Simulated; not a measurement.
# Sn6Si2, PBE: a self-consistent calculation at fixed positions

Program: an electronic-structure code (development build), plane waves with its own PAW datasets. The cell is a known structure type with other elements put in, then strained and with its atoms displaced. It was generated, and needn't be a real material.

## Input

Lengths are in Å, energies in eV and positions fractional. Keys for the starting density, mixing and convergence are left out.

```yaml
crystal:
  lattice:
    - [5.739695, 0.00175, 0.007569]
    - [0.00175, 5.740777, -0.017497]
    - [0.007569, -0.017497, 5.788092]
  atoms:
    - { symbol: Sn, position: [0.251759, 0.99455, 0.498843] }
    - { symbol: Sn, position: [0.502355, 0.758123, 0.007946] }
    - { symbol: Sn, position: [0.752276, 0.990164, 0.496955] }
    - { symbol: Sn, position: [0.501218, 0.24678, 0.995331] }
    - { symbol: Sn, position: [0.994989, 0.503268, 0.757319] }
    - { symbol: Sn, position: [0.005127, 0.49146, 0.249698] }
    - { symbol: Si, position: [0.998371, 0.989857, 0.002767] }
    - { symbol: Si, position: [0.505848, 0.500651, 0.499162] }
kpoints:
  mp_grid: { grid: [3, 3, 3], shift: [0.5, 0.0, 0.0] }
magnetization:
  spin_polarized: false
scf:
  occupations: { method: gaussian, width: 0.0378 }
  lower_state_search: "off"
hamiltonian:
  pseudopotentials: { kind: paw }
  xc: pbe
basis:
  ecutwfc: 420
```

## Result

- Free energy: -37413.7071 eV per cell, -4676.7134 eV per atom (its zero depends on the PAW datasets)
- Energy extrapolated to zero smearing: -37413.7056 eV per cell
- Valence electrons: 92
- k-points at the start of the run: 14
- Spin: not polarised

Electrons near each atom are the smooth valence density's integral over a sphere (radii in Å: Sn 1.40, Si 1.40). The spheres may overlap, only waves up to 11 Å⁻¹ are summed, and the values aren't ionic charges.

| Atom | Electrons |
|---|---|
| Sn 1 | 12.20 |
| Sn 2 | 12.19 |
| Sn 3 | 12.21 |
| Sn 4 | 12.19 |
| Sn 5 | 12.18 |
| Sn 6 | 12.18 |
| Si 7 | 2.92 |
| Si 8 | 2.90 |

Long-wave Fourier components of the smooth valence density, as its integral over the cell times exp(-iG·r), in electrons:

| h k l | d, Å | Re | Im |
|---|---|---|---|
| 0 0 1 | 5.788 | 0.52 | -0.63 |
| 0 1 0 | 5.741 | 0.84 | 0.91 |
| 1 0 0 | 5.740 | 0.03 | 0.39 |
| 0 1 -1 | 4.088 | -16.1 | -0.55 |
| 1 0 1 | 4.081 | -16.3 | 0.36 |
| 1 0 -1 | 4.070 | -15.2 | 0.02 |
| 0 1 1 | 4.064 | -15.9 | -1.17 |
| 1 1 0 | 4.060 | -17.3 | -0.25 |
| 1 -1 0 | 4.058 | -16.5 | 0.15 |
| 1 -1 1 | 3.332 | 0.76 | -0.08 |
| 1 1 -1 | 3.328 | -0.21 | 0.17 |
| 1 1 1 | 3.320 | -1.59 | 0.19 |
| 1 -1 -1 | 3.313 | -3.27 | 0.00 |
| 0 0 2 | 2.894 | 17.6 | 0.76 |

This state isn't known to be the ground state.
